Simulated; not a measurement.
# Cs4C4N4S4, r2SCAN: a self-consistent calculation at fixed positions

Program: an electronic-structure code (development build), plane waves with its own PAW datasets. The cell matches entry 1528715 of the Crystallography Open Database, at 1.032 times its volume per atom.

## Input

Lengths are in Å, energies in eV and positions fractional. Keys for the starting density, mixing and convergence are left out.

```yaml
crystal:
  lattice:
    - [8.06283287, 0.0, 0.0]
    - [0.0, 6.39933038, 0.0]
    - [0.0, 0.0, 8.42059708]
  atoms:
    - { symbol: Cs, position: [0.174, 0.25, 0.106] }
    - { symbol: Cs, position: [0.326, 0.75, 0.606] }
    - { symbol: Cs, position: [0.674, 0.25, 0.394] }
    - { symbol: Cs, position: [0.826, 0.75, 0.894] }
    - { symbol: C, position: [0.172, 0.25, 0.559] }
    - { symbol: C, position: [0.328, 0.75, 0.059] }
    - { symbol: C, position: [0.672, 0.25, 0.941] }
    - { symbol: C, position: [0.828, 0.75, 0.441] }
    - { symbol: "N", position: [0.28, 0.25, 0.472] }
    - { symbol: "N", position: [0.22, 0.75, 0.972] }
    - { symbol: "N", position: [0.78, 0.25, 0.028] }
    - { symbol: "N", position: [0.72, 0.75, 0.528] }
    - { symbol: S, position: [0.0194, 0.25, 0.689] }
    - { symbol: S, position: [0.4806, 0.75, 0.189] }
    - { symbol: S, position: [0.5194, 0.25, 0.811] }
    - { symbol: S, position: [0.9806, 0.75, 0.311] }
kpoints:
  mp_grid: { grid: [3, 3, 2], shift: [0.0, 0.5, 0.0] }
magnetization:
  spin_polarized: false
scf:
  occupations: { method: fermi_dirac }
  lower_state_search: "off"
hamiltonian:
  pseudopotentials: { kind: paw }
  xc: r2scan
basis:
  ecutwfc: 500
```

## Result

- Free energy: -28921.4977 eV per cell, -1807.5936 eV per atom (its zero depends on the PAW datasets)
- Energy extrapolated to zero smearing: -28921.4977 eV per cell
- Valence electrons: 96
- k-points at the start of the run: 8
- Spin: not polarised

Electrons near each atom are the smooth valence density's integral over a sphere (radii in Å: Cs 1.40, C 1.06, N 1.02, S 1.32). The spheres may overlap, only waves up to 11 Å⁻¹ are summed, and the values aren't ionic charges.

| Atom | Electrons |
|---|---|
| Cs 1 | 6.68 |
| Cs 2 | 6.68 |
| Cs 3 | 6.68 |
| Cs 4 | 6.68 |
| C 5 | 4.99 |
| C 6 | 4.99 |
| C 7 | 4.99 |
| C 8 | 4.99 |
| N 9 | 5.41 |
| N 10 | 5.41 |
| N 11 | 5.41 |
| N 12 | 5.41 |
| S 13 | 5.64 |
| S 14 | 5.64 |
| S 15 | 5.64 |
| S 16 | 5.64 |

Long-wave Fourier components of the smooth valence density, as its integral over the cell times exp(-iG·r), in electrons:

| h k l | d, Å | Re | Im |
|---|---|---|---|
| 1 0 1 | 5.824 | -0.44 | 0.00 |
| 1 0 -1 | 5.824 | -0.44 | 0.00 |
| 0 1 1 | 5.095 | 3.92 | 0.00 |
| 0 1 -1 | 5.095 | -3.92 | 0.00 |
| 1 1 1 | 4.307 | 12.6 | 0.00 |
| 1 1 -1 | 4.307 | 12.6 | 0.00 |
| 1 -1 1 | 4.307 | -12.6 | 0.00 |
| 1 -1 -1 | 4.307 | -12.6 | 0.00 |
| 0 0 2 | 4.210 | 17.5 | 0.00 |
| 2 0 0 | 4.031 | -17.5 | 0.00 |
| 1 0 2 | 3.732 | -16.5 | 0.00 |
| 1 0 -2 | 3.732 | 16.5 | 0.00 |
| 2 0 1 | 3.636 | -0.81 | 0.00 |
| 2 0 -1 | 3.636 | 0.81 | 0.00 |

This state isn't known to be the ground state.
